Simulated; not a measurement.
# CdMo2F3, PBEsol: a self-consistent calculation at fixed positions

Program: an electronic-structure code (development build), plane waves with its own PAW datasets. The cell is a crystal's, with a point defect. It was generated, and needn't be a real material.

## Input

Lengths are in Å, energies in eV and positions fractional. Keys for the starting density, mixing and convergence are left out.

```yaml
crystal:
  lattice:
    - [0.084907, 4.757697, 0.040758]
    - [4.829259, 0.084907, 0.000985]
    - [2.456099, 2.380574, -4.925]
  atoms:
    - { symbol: Cd, position: [0.005463, 0.996344, 0.976853] }
    - { symbol: Mo, position: [0.491799, 0.500508, 0.005005] }
    - { symbol: Mo, position: [0.737687, 0.279379, 0.490355] }
    - { symbol: F, position: [0.394515, 0.407805, 0.733493] }
    - { symbol: F, position: [0.629331, 0.112865, 0.260235] }
    - { symbol: F, position: [0.127257, 0.638149, 0.253974] }
kpoints:
  mp_grid: { grid: [4, 4, 4], shift: [0.0, 0.5, 0.0] }
magnetization:
  spin_polarized: false
scf:
  occupations: { method: fermi_dirac }
  lower_state_search: "off"
hamiltonian:
  pseudopotentials: { kind: paw }
  xc: pbesol
total_charge: -1
basis:
  ecutwfc: 420
```

## Result

- Free energy: -20362.4326 eV per cell, -3393.7388 eV per atom (its zero depends on the PAW datasets)
- Energy extrapolated to zero smearing: -20362.2697 eV per cell
- Valence electrons: 70
- k-points at the start of the run: 32
- Spin: not polarised

Electrons near each atom are the smooth valence density's integral over a sphere (radii in Å: Cd 1.40, Mo 1.40, F 0.96). The spheres may overlap, only waves up to 11 Å⁻¹ are summed, and the values aren't ionic charges.

| Atom | Electrons |
|---|---|
| Cd 1 | 18.85 |
| Mo 2 | 12.51 |
| Mo 3 | 12.58 |
| F 4 | 6.76 |
| F 5 | 6.74 |
| F 6 | 6.76 |

Long-wave Fourier components of the smooth valence density, as its integral over the cell times exp(-iG·r), in electrons:

| h k l | d, Å | Re | Im |
|---|---|---|---|
| 0 0 1 | 4.945 | 15.6 | -4.80 |
| 0 1 1 | 4.338 | 11.3 | 8.03 |
| 0 1 0 | 4.338 | -0.26 | -12.2 |
| 1 0 0 | 4.314 | 0.46 | 5.40 |
| 1 0 1 | 4.258 | 11.7 | -12.9 |
| 1 1 1 | 3.449 | 20.1 | 3.00 |
| 1 -1 0 | 3.329 | 8.99 | -1.81 |
| 1 1 0 | 2.845 | 29.2 | 14.7 |
| 1 1 2 | 2.813 | 25.0 | -11.8 |
| 1 -1 -1 | 2.777 | 26.8 | -15.9 |
| 1 -1 1 | 2.747 | 25.7 | 18.6 |
| 1 0 -1 | 2.731 | 3.06 | -5.57 |
| 0 1 2 | 2.723 | 7.76 | 0.81 |
| 0 1 -1 | 2.722 | 4.19 | 9.97 |

This state isn't known to be the ground state.
